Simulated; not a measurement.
# O18Ba2Ta4Bi4, r2SCAN: a self-consistent calculation at fixed positions

Program: an electronic-structure code (development build), plane waves with its own PAW datasets. The cell is disordered. It was generated, and needn't be a real material.

## Input

Lengths are in Å, energies in eV and positions fractional. Keys for the starting density, mixing and convergence are left out.

```yaml
crystal:
  lattice:
    - [7.742127, -0.669139, 0.818046]
    - [0.470754, 7.602788, -0.176718]
    - [-0.515567, -0.709512, 7.186625]
  atoms:
    - { symbol: O, position: [0.692461, 0.625861, 0.306263] }
    - { symbol: O, position: [0.372988, 0.372083, 0.487664] }
    - { symbol: O, position: [0.052291, 0.535501, 0.891471] }
    - { symbol: O, position: [0.053254, 0.742868, 0.457179] }
    - { symbol: Ba, position: [0.083667, 0.365703, 0.208133] }
    - { symbol: Ba, position: [0.878285, 0.061223, 0.548994] }
    - { symbol: Ta, position: [0.231543, 0.75671, 0.736946] }
    - { symbol: Ta, position: [0.962361, 0.783815, 0.134091] }
    - { symbol: Ta, position: [0.870211, 0.525366, 0.61552] }
    - { symbol: Ta, position: [0.667917, 0.291108, 0.052636] }
    - { symbol: O, position: [0.368244, 0.705731, 0.269737] }
    - { symbol: O, position: [0.594561, 0.452769, 0.444615] }
    - { symbol: O, position: [0.562888, 0.607189, 0.097863] }
    - { symbol: O, position: [0.338365, 0.568293, 0.041964] }
    - { symbol: O, position: [0.737804, 0.635695, 0.928466] }
    - { symbol: O, position: [0.511623, 0.767617, 0.554839] }
    - { symbol: O, position: [0.61331, 0.214533, 0.37776] }
    - { symbol: O, position: [0.875205, 0.818989, 0.810171] }
    - { symbol: O, position: [0.433629, 0.436611, 0.258991] }
    - { symbol: O, position: [0.778369, 0.984325, 0.981613] }
    - { symbol: O, position: [0.263684, 0.004262, 0.539532] }
    - { symbol: O, position: [0.521394, 0.007137, 0.55211] }
    - { symbol: O, position: [0.979425, 0.108962, 0.919552] }
    - { symbol: O, position: [0.642353, 0.772058, 0.760316] }
    - { symbol: Bi, position: [0.508195, 0.491047, 0.767013] }
    - { symbol: Bi, position: [0.602523, 0.902363, 0.23503] }
    - { symbol: Bi, position: [0.200199, 0.279922, 0.758615] }
    - { symbol: Bi, position: [0.289634, 0.995995, 0.095049] }
kpoints:
  mp_grid: { grid: [3, 3, 3], shift: [0.0, 0.0, 0.5] }
magnetization:
  spin_polarized: false
scf:
  occupations: { method: fermi_dirac }
  lower_state_search: "off"
hamiltonian:
  pseudopotentials: { kind: paw }
  xc: r2scan
basis:
  ecutwfc: 500
```

## Result

- Free energy: -111523.7809 eV per cell, -3982.9922 eV per atom (its zero depends on the PAW datasets)
- Energy extrapolated to zero smearing: -111523.4496 eV per cell
- Valence electrons: 240
- k-points at the start of the run: 14
- Spin: not polarised

Electrons near each atom are the smooth valence density's integral over a sphere (radii in Å: O 0.95, Ba 1.40, Ta 1.40, Bi 1.40). The spheres may overlap, only waves up to 11 Å⁻¹ are summed, and the values aren't ionic charges.

| Atom | Electrons |
|---|---|
| O 1 | 5.44 |
| O 2 | 5.46 |
| O 3 | 5.55 |
| O 4 | 5.48 |
| Ba 5 | 7.40 |
| Ba 6 | 7.41 |
| Ta 7 | 10.53 |
| Ta 8 | 10.61 |
| Ta 9 | 10.65 |
| Ta 10 | 10.58 |
| O 11 | 5.38 |
| O 12 | 5.40 |
| O 13 | 5.46 |
| O 14 | 5.45 |
| O 15 | 5.51 |
| O 16 | 5.36 |
| O 17 | 5.45 |
| O 18 | 5.46 |
| O 19 | 5.37 |
| O 20 | 5.49 |
| O 21 | 5.40 |
| O 22 | 5.35 |
| O 23 | 5.46 |
| O 24 | 5.41 |
| Bi 25 | 12.91 |
| Bi 26 | 12.82 |
| Bi 27 | 12.75 |
| Bi 28 | 12.88 |

Long-wave Fourier components of the smooth valence density, as its integral over the cell times exp(-iG·r), in electrons:

| h k l | d, Å | Re | Im |
|---|---|---|---|
| 1 0 0 | 7.805 | -22.3 | 5.35 |
| 0 1 0 | 7.558 | -13.4 | 24.6 |
| 0 0 1 | 7.178 | 10.2 | 3.38 |
| 0 1 -1 | 5.561 | -0.15 | 15.4 |
| 1 -1 0 | 5.489 | 21.4 | -3.07 |
| 1 0 1 | 5.388 | 19.3 | 20.8 |
| 1 1 0 | 5.372 | 2.69 | -2.10 |
| 1 0 -1 | 5.184 | 2.78 | -16.4 |
| 0 1 1 | 4.909 | 3.46 | -7.92 |
| 1 -1 1 | 4.631 | 7.00 | 18.2 |
| 1 1 -1 | 4.434 | 0.32 | 4.31 |
| 1 1 1 | 4.179 | 9.93 | -1.07 |
| 1 -1 -1 | 4.132 | 10.7 | -5.87 |
| 2 0 0 | 3.903 | 2.80 | -10.9 |

This state isn't known to be the ground state.
